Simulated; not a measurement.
# KCo2Se2, PBE with spin-orbit coupling: a self-consistent calculation at fixed positions

Program: an electronic-structure code (development build), plane waves with its own PAW datasets. The cell is a known structure type with other elements put in, at an estimated volume. It was generated, and needn't be a real material.

## Input

Lengths are in Å, energies in eV and positions fractional. Keys for the starting density, mixing and convergence are left out.

```yaml
crystal:
  lattice:
    - [0.0, 3.966683, 0.0]
    - [3.966683, 0.0, 0.0]
    - [1.983342, 1.983342, -6.805274]
  atoms:
    - { symbol: K, position: [0.0, 0.0, 0.0] }
    - { symbol: Co, position: [0.75, 0.25, 0.5] }
    - { symbol: Co, position: [0.25, 0.75, 0.5] }
    - { symbol: Se, position: [0.35429, 0.35429, 0.29142] }
    - { symbol: Se, position: [0.64571, 0.64571, 0.70858] }
kpoints:
  mp_grid: { grid: [5, 5, 3], shift: [0.5, 0.5, 0.0] }
magnetization:
  noncollinear: true
  spin_orbit: true
scf:
  occupations: { method: fermi_dirac }
hamiltonian:
  pseudopotentials: { kind: paw_fr }
  xc: pbe
basis:
  ecutwfc: 420
```

## Result

- Free energy: -22731.1641 eV per cell, -4546.2328 eV per atom (its zero depends on the PAW datasets)
- Energy extrapolated to zero smearing: -22731.0360 eV per cell
- Valence electrons: 75
- k-points at the start of the run: 24
- Spin: spinor wavefunctions, with every site's spin moment under 0.01 μB

Electrons near each atom are the smooth valence density's integral over a sphere (radii in Å: K 1.40, Co 1.39, Se 1.40). The spheres may overlap, only waves up to 11 Å⁻¹ are summed, and the values aren't ionic charges.

| Atom | Electrons |
|---|---|
| K 1 | 7.80 |
| Co 2 | 16.58 |
| Co 3 | 16.58 |
| Se 4 | 15.11 |
| Se 5 | 15.11 |

Long-wave Fourier components of the smooth valence density, as its integral over the cell times exp(-iG·r), in electrons:

| h k l | d, Å | Re | Im |
|---|---|---|---|
| 0 0 1 | 6.805 | -31.7 | 0.00 |
| 0 1 0 | 3.808 | -9.09 | 0.00 |
| 0 1 1 | 3.808 | -9.09 | 0.00 |
| 1 0 0 | 3.808 | -9.09 | 0.00 |
| 1 0 1 | 3.808 | -9.09 | 0.00 |
| 0 0 2 | 3.403 | 11.8 | 0.00 |
| 0 1 2 | 2.986 | 24.9 | 0.00 |
| 0 1 -1 | 2.986 | 24.9 | 0.00 |
| 1 0 2 | 2.986 | 24.9 | 0.00 |
| 1 0 -1 | 2.986 | 24.9 | 0.00 |
| 1 -1 0 | 2.805 | 1.25 | 0.00 |
| 1 1 1 | 2.805 | 1.25 | 0.00 |
| 1 1 0 | 2.593 | 22.6 | 0.00 |
| 1 1 2 | 2.593 | 22.6 | 0.00 |

A later search on this cell and these settings reached a state 41 meV per atom lower, so the state above isn't the ground state.
